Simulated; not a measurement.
# S3Sb2, a composed functional: a self-consistent calculation at fixed positions

Program: an electronic-structure code (development build), plane waves with its own PAW datasets. The cell is a known structure type with other elements put in, at an estimated volume. It was generated, and needn't be a real material.

## Input

Lengths are in Å, energies in eV and positions fractional. Keys for the starting density, mixing and convergence are left out.

```yaml
crystal:
  lattice:
    - [2.399337, 4.15577, 0.0]
    - [-2.399337, 4.15577, 0.0]
    - [0.0, 0.0, 7.585747]
  atoms:
    - { symbol: S, position: [0.0, 0.0, 0.0] }
    - { symbol: Sb, position: [0.3333, 0.3334, 0.235] }
    - { symbol: Sb, position: [0.6667, 0.6666, 0.765] }
    - { symbol: S, position: [0.3333, 0.3334, 0.63] }
    - { symbol: S, position: [0.6667, 0.6666, 0.37] }
kpoints:
  mp_grid: { grid: [3, 3, 1], shift: [0, 0, 0] }
magnetization:
  spin_polarized: false
scf:
  occupations: { method: methfessel_paxton, width: 0.1402 }
hamiltonian:
  pseudopotentials: { kind: paw }
  xc:
    exchange: hjs_pbesol
    correlation: pbesol
    exx: { coeff: 0.217, omega: 0.158 }
basis:
  ecutwfc: 420
```

## Result

The hybrid ran on the mesh above. Its free energy and density were then corrected to a 4×4×3 mesh, by adding the change that a PBEsol run showed between the two meshes.

- Free energy: -15526.9181 eV per cell, -3105.3836 eV per atom (its zero depends on the PAW datasets)
- Valence electrons: 48
- k-points at the start of the run: 4
- Spin: not polarised

Electrons near each atom are the smooth valence density's integral over a sphere (radii in Å: S 1.32, Sb 1.40). The spheres may overlap, only waves up to 11 Å⁻¹ are summed, and the values aren't ionic charges.

| Atom | Electrons |
|---|---|
| S 1 | 5.01 |
| Sb 2 | 12.56 |
| Sb 3 | 12.56 |
| S 4 | 5.06 |
| S 5 | 5.06 |

Long-wave Fourier components of the smooth valence density, as its integral over the cell times exp(-iG·r), in electrons:

| h k l | d, Å | Re | Im |
|---|---|---|---|
| 0 0 1 | 7.586 | 0.61 | 0.00 |
| 0 1 0 | 4.156 | -10.7 | 0.00 |
| 1 0 0 | 4.156 | -10.7 | 0.00 |
| 1 1 0 | 4.156 | -10.7 | 0.00 |
| 0 0 2 | 3.793 | -17.0 | 0.00 |
| 0 1 1 | 3.645 | -8.02 | 0.00 |
| 0 1 -1 | 3.645 | 17.8 | 0.00 |
| 1 0 1 | 3.645 | -8.03 | 0.00 |
| 1 0 -1 | 3.645 | 17.8 | 0.00 |
| 1 1 1 | 3.645 | 17.8 | 0.00 |
| 1 1 -1 | 3.645 | -8.03 | 0.00 |
| 0 1 2 | 2.801 | 3.92 | 0.00 |
| 0 1 -2 | 2.801 | 17.1 | 0.00 |
| 1 0 2 | 2.801 | 3.91 | 0.00 |

This state isn't known to be the ground state.
